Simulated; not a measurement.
# HgAg2I4, r2SCAN: a self-consistent calculation at fixed positions

Program: an electronic-structure code (development build), plane waves with its own PAW datasets. The cell is strained, with displaced atoms. It was generated, and needn't be a real material.

## Input

Lengths are in Å, energies in eV and positions fractional. Keys for the starting density, mixing and convergence are left out.

```yaml
crystal:
  lattice:
    - [6.498803, 0.059644, 0.151674]
    - [0.059644, 6.577306, -0.229526]
    - [0.151674, -0.229526, 6.451884]
  atoms:
    - { symbol: Hg, position: [0.024165, 0.026201, 0.983546] }
    - { symbol: Ag, position: [0.996522, 0.497697, 0.504037] }
    - { symbol: Ag, position: [0.513467, 0.012097, 0.504886] }
    - { symbol: I, position: [0.256007, 0.263636, 0.277523] }
    - { symbol: I, position: [0.301437, 0.725499, 0.740512] }
    - { symbol: I, position: [0.712519, 0.744256, 0.201317] }
    - { symbol: I, position: [0.755047, 0.240661, 0.796938] }
kpoints:
  mp_grid: { grid: [3, 3, 3], shift: [0.5, 0.0, 0.0] }
magnetization:
  spin_polarized: false
scf:
  occupations: { method: fermi_dirac }
  lower_state_search: "off"
hamiltonian:
  pseudopotentials: { kind: paw }
  xc: r2scan
basis:
  ecutwfc: 500
```

## Result

- Free energy: -59149.5133 eV per cell, -8449.9305 eV per atom (its zero depends on the PAW datasets)
- Energy extrapolated to zero smearing: -59149.5132 eV per cell
- Valence electrons: 126
- k-points at the start of the run: 14
- Spin: not polarised

Electrons near each atom are the smooth valence density's integral over a sphere (radii in Å: Hg 1.40, Ag 1.40, I 1.40). The spheres may overlap, only waves up to 11 Å⁻¹ are summed, and the values aren't ionic charges.

| Atom | Electrons |
|---|---|
| Hg 1 | 18.50 |
| Ag 2 | 17.94 |
| Ag 3 | 17.98 |
| I 4 | 15.12 |
| I 5 | 15.06 |
| I 6 | 15.06 |
| I 7 | 15.11 |

Long-wave Fourier components of the smooth valence density, as the integral over the cell of the density times exp(-iG·r), in electrons:

| h k l | d, Å | Re | Im |
|---|---|---|---|
| 0 1 0 | 6.564 | 14.3 | -4.48 |
| 1 0 0 | 6.492 | 9.28 | -0.48 |
| 0 0 1 | 6.434 | -11.3 | 2.95 |
| 0 1 -1 | 4.767 | 16.7 | -1.58 |
| 1 0 1 | 4.684 | 14.6 | 8.03 |
| 1 1 0 | 4.665 | -15.7 | -6.90 |
| 1 -1 0 | 4.569 | -14.1 | 10.8 |
| 1 0 -1 | 4.465 | 15.5 | 5.45 |
| 0 1 1 | 4.440 | 15.4 | 2.46 |
| 1 -1 1 | 3.881 | 38.9 | -44.3 |
| 1 1 -1 | 3.806 | 43.6 | -54.1 |
| 1 1 1 | 3.748 | 44.3 | 39.1 |
| 1 -1 -1 | 3.587 | 44.6 | 43.6 |
| 0 2 0 | 3.282 | -3.31 | -9.44 |

This state isn't known to be the ground state.
